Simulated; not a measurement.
# Zr3Co3Ge3, PBE +U: a self-consistent calculation at fixed positions

Program: an electronic-structure code (development build), plane waves with its own PAW datasets. The cell is a known structure type with other elements put in, at an estimated volume. It was generated, and needn't be a real material.

## Input

Lengths are in Å, energies in eV and positions fractional. Keys for the starting density, mixing and convergence are left out.

```yaml
crystal:
  lattice:
    - [6.346573, 0.0, 0.0]
    - [-3.173286, 5.496294, 0.0]
    - [0.0, 0.0, 3.749441]
  atoms:
    - { symbol: Zr, position: [0.5828, 0.0, 0.0] }
    - { symbol: Zr, position: [0.4172, 0.4172, 0.0] }
    - { symbol: Zr, position: [0.0, 0.5828, 0.0] }
    - { symbol: Co, position: [0.3333, 0.6667, 0.5] }
    - { symbol: Co, position: [0.6667, 0.3333, 0.5] }
    - { symbol: Co, position: [0.0, 0.0, 0.0] }
    - { symbol: Ge, position: [0.2459, 0.0, 0.5] }
    - { symbol: Ge, position: [0.7541, 0.7541, 0.5] }
    - { symbol: Ge, position: [0.0, 0.2459, 0.5] }
kpoints:
  mp_grid: { grid: [4, 4, 5], shift: [0.0, 0.0, 0.5] }
magnetization:
  spin_polarized: false
scf:
  occupations: { method: methfessel_paxton, width: 0.0147 }
  lower_state_search: "off"
hamiltonian:
  pseudopotentials: { kind: paw }
  xc: pbe
  hubbard:
    projectors: all-electron-ortho-atomic
    sites: [{ species: Co, l: d, u_eff: 5.49 }]
basis:
  ecutwfc: 420
```

## Result

- Free energy: -40807.4943 eV per cell, -4534.1660 eV per atom (its zero depends on the PAW datasets)
- Energy extrapolated to zero smearing: -40807.4943 eV per cell
- Valence electrons: 129
- k-points at the start of the run: 21
- Spin: not polarised

Electrons near each atom are the smooth valence density's integral over a sphere (radii in Å: Zr 1.40, Co 1.39, Ge 1.40). The spheres may overlap, only waves up to 11 Å⁻¹ are summed, and the values aren't ionic charges.

| Atom | Electrons |
|---|---|
| Zr 1 | 10.20 |
| Zr 2 | 10.20 |
| Zr 3 | 10.20 |
| Co 4 | 17.27 |
| Co 5 | 17.27 |
| Co 6 | 17.35 |
| Ge 7 | 13.36 |
| Ge 8 | 13.35 |
| Ge 9 | 13.36 |

Eigenvalues of the Hubbard occupation matrices (for one spin):

- Co 4 3d: 0.68 0.83 0.83 0.87 0.87
- Co 5 3d: 0.68 0.83 0.83 0.87 0.87
- Co 6 3d: 0.74 0.74 0.86 0.86 0.90

Long-wave Fourier components of the smooth valence density, as the integral over the cell of the density times exp(-iG·r), in electrons:

| h k l | d, Å | Re | Im |
|---|---|---|---|
| 0 1 0 | 5.496 | 5.94 | 0.00 |
| 1 0 0 | 5.496 | 5.94 | 0.00 |
| 1 -1 0 | 5.496 | 5.92 | 0.00 |
| 0 0 1 | 3.749 | -24.3 | 0.00 |
| 1 1 0 | 3.173 | 22.1 | -7.73 |
| 1 -2 0 | 3.173 | 22.1 | -7.73 |
| 2 -1 0 | 3.173 | 22.1 | 7.73 |
| 0 1 1 | 3.097 | 11.1 | 0.00 |
| 0 1 -1 | 3.097 | 11.1 | 0.00 |
| 1 0 1 | 3.097 | 11.1 | 0.00 |
| 1 0 -1 | 3.097 | 11.1 | 0.00 |
| 1 -1 1 | 3.097 | 11.1 | 0.00 |
| 1 -1 -1 | 3.097 | 11.1 | 0.00 |
| 0 2 0 | 2.748 | 1.42 | 0.00 |

This state isn't known to be the ground state. Spin polarisation was switched off, and a magnetic state may lie much lower.
